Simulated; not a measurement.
# Pd3Ag3Dy3, PBE: a self-consistent calculation at fixed positions

Program: an electronic-structure code (development build), plane waves with its own PAW datasets. The cell is a known structure type with other elements put in, at an estimated volume. It was generated, and needn't be a real material.

## Input

Lengths are in Å, energies in eV and positions fractional. Keys for the starting density, mixing and convergence are left out.

```yaml
crystal:
  lattice:
    - [7.34795406, 0.0, 0.0]
    - [-3.67397753, 6.36351905, 0.0]
    - [0.0, 0.0, 3.55024259]
  atoms:
    - { symbol: Pd, position: [0.0, 0.0, 0.5], spin: 1.0 }
    - { symbol: Pd, position: [0.3333, 0.6667, 0.0], spin: 1.0 }
    - { symbol: Pd, position: [0.6667, 0.3333, 0.0], spin: 1.0 }
    - { symbol: Ag, position: [0.245, 0.0, 0.0] }
    - { symbol: Ag, position: [0.755, 0.755, 0.0] }
    - { symbol: Ag, position: [0.0, 0.245, 0.0] }
    - { symbol: Dy, position: [0.585, 0.0, 0.5], spin: 5.0 }
    - { symbol: Dy, position: [0.415, 0.415, 0.5], spin: 5.0 }
    - { symbol: Dy, position: [0.0, 0.585, 0.5], spin: 5.0 }
kpoints:
  mp_grid: { grid: [3, 3, 5], shift: [0.0, 0.0, 0.5] }
magnetization:
  spin_polarized: true
scf:
  occupations: { method: fermi_dirac }
hamiltonian:
  pseudopotentials: { kind: paw }
  xc: pbe
basis:
  ecutwfc: 420
```

## Result

- Free energy: -75510.1539 eV per cell, -8390.0171 eV per atom (its zero depends on the PAW datasets)
- Energy extrapolated to zero smearing: -75509.8954 eV per cell
- Valence electrons: 171
- k-points at the start of the run: 23 (the crystal's symmetry wasn't imposed)
- Spin: collinear
- Total spin moment of the cell: about 14.1 μB

Electrons near each atom are the smooth valence density's integral over a sphere (radii in Å: Pd 1.40, Ag 1.40, Dy 1.40). The spheres may overlap, only waves up to 11 Å⁻¹ are summed, and the values aren't ionic charges. The spin moments are the program's own, from other spheres that don't overlap.

| Atom | Electrons | Spin moment, μB |
|---|---|---|
| Pd 1 | 17.71 | 0.00 |
| Pd 2 | 17.50 | 0.00 |
| Pd 3 | 17.50 | 0.00 |
| Ag 4 | 18.34 | 0.00 |
| Ag 5 | 18.34 | 0.00 |
| Ag 6 | 18.34 | 0.00 |
| Dy 7 | 17.93 | 4.66 |
| Dy 8 | 17.93 | 4.66 |
| Dy 9 | 17.93 | 4.66 |

Long-wave Fourier components of the smooth valence density, as its integral over the cell times exp(-iG·r), in electrons:

| h k l | d, Å | Re | Im |
|---|---|---|---|
| 0 1 0 | 6.364 | 5.56 | 0.00 |
| 1 -1 0 | 6.364 | 5.55 | 0.00 |
| 1 0 0 | 6.364 | 5.56 | 0.00 |
| 1 -2 0 | 3.674 | 9.01 | -0.69 |
| 1 1 0 | 3.674 | 9.01 | -0.69 |
| 2 -1 0 | 3.674 | 9.01 | 0.69 |
| 0 0 1 | 3.550 | 13.3 | 0.00 |
| 0 2 0 | 3.182 | 12.7 | 0.00 |
| 2 -2 0 | 3.182 | 12.7 | 0.00 |
| 2 0 0 | 3.182 | 12.7 | 0.00 |
| 0 1 1 | 3.100 | -0.96 | 0.00 |
| 0 1 -1 | 3.100 | -0.97 | 0.00 |
| 1 -1 1 | 3.100 | -0.98 | 0.00 |
| 1 -1 -1 | 3.100 | -0.98 | 0.00 |

This state isn't known to be the ground state. An open f shell has many self-consistent states, and a run often ends in a higher one.
